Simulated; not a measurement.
# CuLiNa2O2, r2SCAN with spin-orbit coupling: a self-consistent calculation at fixed positions

Program: an electronic-structure code (development build), plane waves with its own PAW datasets. The cell is a known structure type with other elements put in, then strained and with its atoms displaced. It was generated, and needn't be a real material.

## Input

Lengths are in Å, energies in eV and positions fractional. Keys for the starting density, mixing and convergence are left out.

```yaml
crystal:
  lattice:
    - [-0.047514, 4.004774, 0.03155]
    - [4.04122, -0.047514, -0.050469]
    - [2.060368, 1.938925, -5.130218]
  atoms:
    - { symbol: Cu, position: [0.95653, 0.003346, 0.041779], spin: 1, spin_axis: [0.35168, 0.33095, -0.87567] }
    - { symbol: Li, position: [0.584671, 0.586089, 0.825372] }
    - { symbol: Na, position: [0.274144, 0.772535, 0.485668] }
    - { symbol: Na, position: [0.819239, 0.2241, 0.459368] }
    - { symbol: O, position: [0.831908, 0.829322, 0.353893] }
    - { symbol: O, position: [0.111964, 0.099653, 0.72005] }
kpoints:
  mp_grid: { grid: [5, 5, 4], shift: [0.0, 0.0, 0.0] }
magnetization:
  noncollinear: true
  spin_orbit: true
scf:
  occupations: { method: fermi_dirac }
hamiltonian:
  pseudopotentials: { kind: paw_fr }
  xc: r2scan
basis:
  ecutwfc: 500
```

## Result

- Free energy: -10949.2514 eV per cell, -1824.8752 eV per atom (its zero depends on the PAW datasets)
- Energy extrapolated to zero smearing: -10949.2514 eV per cell
- Valence electrons: 52
- k-points at the start of the run: 100
- Spin: spinor wavefunctions, with every site's spin moment under 0.01 μB

Electrons near each atom are the smooth valence density's integral over a sphere (radii in Å: Cu 1.40, Li 1.40, Na 1.40, O 0.95). The spheres may overlap, only waves up to 11 Å⁻¹ are summed, and the values aren't ionic charges.

| Atom | Electrons |
|---|---|
| Cu 1 | 20.35 |
| Li 2 | 2.35 |
| Na 3 | 8.73 |
| Na 4 | 8.93 |
| O 5 | 5.94 |
| O 6 | 5.75 |

Long-wave Fourier components of the smooth valence density, as its integral over the cell times exp(-iG·r), in electrons:

| h k l | d, Å | Re | Im |
|---|---|---|---|
| 0 0 1 | 5.119 | -2.39 | -4.03 |
| 0 1 1 | 3.789 | 14.6 | -6.22 |
| 1 0 0 | 3.748 | 22.0 | 5.91 |
| 0 1 0 | 3.726 | 23.0 | 2.22 |
| 1 0 1 | 3.710 | 17.8 | -1.06 |
| 1 -1 0 | 2.877 | 12.2 | 7.49 |
| 1 1 1 | 2.811 | 11.2 | 2.69 |
| 0 1 2 | 2.639 | 7.34 | -5.47 |
| 1 0 -1 | 2.617 | 1.91 | 6.71 |
| 1 0 2 | 2.578 | 5.06 | -2.71 |
| 0 1 -1 | 2.576 | 5.31 | 1.55 |
| 0 0 2 | 2.560 | 17.5 | 1.21 |
| 1 -1 -1 | 2.539 | 18.8 | -0.35 |
| 1 -1 1 | 2.478 | 22.8 | 1.13 |

This state isn't known to be the ground state.
